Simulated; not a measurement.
# K2TlBiS4, r2SCAN: a self-consistent calculation at fixed positions

Program: an electronic-structure code (development build), plane waves with its own PAW datasets. The cell is a crystal's, with a point defect. It was generated, and needn't be a real material.

## Input

Lengths are in Å, energies in eV and positions fractional. Keys for the starting density, mixing and convergence are left out.

```yaml
crystal:
  lattice:
    - [6.137012, 3.557078, -0.023712]
    - [-2.048183, 3.56143, -0.025384]
    - [-2.045421, 1.135971, 7.349624]
  atoms:
    - { symbol: K, position: [0.011117, 0.003267, 0.969569] }
    - { symbol: K, position: [0.517846, 0.42781, 0.996665] }
    - { symbol: Tl, position: [0.263575, 0.301577, 0.496725] }
    - { symbol: Bi, position: [0.752313, 0.716081, 0.503886] }
    - { symbol: S, position: [0.113462, 0.646069, 0.703313] }
    - { symbol: S, position: [0.611539, 0.133895, 0.699186] }
    - { symbol: S, position: [0.406916, 0.829256, 0.281524] }
    - { symbol: S, position: [0.875261, 0.369274, 0.291306] }
kpoints:
  mp_grid: { grid: [3, 5, 3], shift: [0.0, 0.0, 0.5] }
magnetization:
  spin_polarized: true
scf:
  occupations: { method: gaussian, width: 0.1563 }
hamiltonian:
  pseudopotentials: { kind: paw }
  xc: r2scan
total_charge: -1
basis:
  ecutwfc: 500
```

## Result

- Free energy: -30577.2928 eV per cell, -3822.1616 eV per atom (its zero depends on the PAW datasets)
- Energy extrapolated to zero smearing: -30577.2713 eV per cell
- Valence electrons: 71
- k-points at the start of the run: 23
- Spin: collinear, with every site's spin moment under 0.01 μB

Electrons near each atom are the smooth valence density's integral over a sphere (radii in Å: K 1.40, Tl 1.40, Bi 1.40, S 1.32). The spheres may overlap, only waves up to 11 Å⁻¹ are summed, and the values aren't ionic charges.

| Atom | Electrons |
|---|---|
| K 1 | 7.88 |
| K 2 | 7.89 |
| Tl 3 | 11.28 |
| Bi 4 | 12.70 |
| S 5 | 5.36 |
| S 6 | 5.39 |
| S 7 | 5.34 |
| S 8 | 5.33 |

Long-wave Fourier components of the smooth valence density, as its integral over the cell times exp(-iG·r), in electrons:

| h k l | d, Å | Re | Im |
|---|---|---|---|
| 0 0 1 | 7.358 | -14.6 | 1.49 |
| 1 0 0 | 6.996 | -1.45 | 2.70 |
| 1 0 -1 | 5.548 | 0.26 | -3.52 |
| 1 0 1 | 4.698 | 0.85 | 0.43 |
| 0 1 0 | 3.970 | -4.82 | -0.71 |
| 0 1 1 | 3.944 | 5.59 | -2.11 |
| 0 0 2 | 3.679 | 16.6 | 1.38 |
| 1 1 0 | 3.522 | -4.66 | 2.81 |
| 1 0 -2 | 3.503 | -1.01 | -1.01 |
| 1 -1 -1 | 3.501 | -5.69 | -4.24 |
| 2 0 0 | 3.498 | -3.29 | -0.68 |
| 1 -1 0 | 3.387 | 14.0 | -2.90 |
| 2 0 -1 | 3.383 | 14.4 | -3.89 |
| 1 1 1 | 3.374 | 14.1 | 0.38 |

This state isn't known to be the ground state.
